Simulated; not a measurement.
# Lu, B3LYP5: a self-consistent calculation at fixed positions

Program: an electronic-structure code (development build), plane waves with its own PAW datasets. The system is an isolated atom, molecule or cluster in a periodic box.

## Input

Lengths are in Å, energies in eV and positions fractional. Keys for the starting density, mixing and convergence are left out.

```yaml
crystal:
  lattice:
    - [8.886829, 0.0, 0.0]
    - [0.0, 8.557363, 0.0]
    - [0.0, 0.0, 8.534625]
  atoms:
    - { symbol: Lu, position: [0.5, 0.5, 0.5], spin: 1.0 }
kpoints:
  mp_grid: { grid: [1, 1, 1], shift: [0, 0, 0] }
magnetization:
  spin_polarized: true
scf:
  occupations: { method: gaussian, width: 0.0162 }
hamiltonian:
  pseudopotentials: { kind: paw }
  xc: b3lyp5
basis:
  ecutwfc: 420
```

## Result

- Free energy: -14733.3102 eV per cell, -14733.3102 eV per atom (its zero depends on the PAW datasets)
- Valence electrons: 25
- k-points at the start of the run: 1
- Spin: collinear
- Total spin moment of the cell: about 1.0 μB

Electrons near each atom are the smooth valence density's integral over a sphere (radii in Å: Lu 1.40). The spheres may overlap, only waves up to 11 Å⁻¹ are summed, and the values aren't ionic charges. The spin moments are the program's own, from other spheres that don't overlap.

| Atom | Electrons | Spin moment, μB |
|---|---|---|
| Lu 1 | 22.70 | 0.98 |

Long-wave Fourier components of the smooth valence density, as its integral over the cell times exp(-iG·r), in electrons:

| h k l | d, Å | Re | Im |
|---|---|---|---|
| 1 0 0 | 8.887 | -23.6 | 0.00 |
| 0 1 0 | 8.557 | -23.4 | 0.00 |
| 0 0 1 | 8.535 | -23.4 | 0.00 |
| 1 1 0 | 6.164 | 22.2 | 0.00 |
| 1 -1 0 | 6.164 | 22.2 | 0.00 |
| 1 0 1 | 6.156 | 22.2 | 0.00 |
| 1 0 -1 | 6.156 | 22.2 | 0.00 |
| 0 1 1 | 6.043 | 22.0 | 0.00 |
| 0 1 -1 | 6.043 | 22.0 | 0.00 |
| 1 1 1 | 4.997 | -21.1 | 0.00 |
| 1 1 -1 | 4.997 | -21.1 | 0.00 |
| 1 -1 1 | 4.997 | -21.1 | 0.00 |
| 1 -1 -1 | 4.997 | -21.1 | 0.00 |
| 2 0 0 | 4.443 | 20.6 | 0.00 |

This state isn't known to be the ground state.
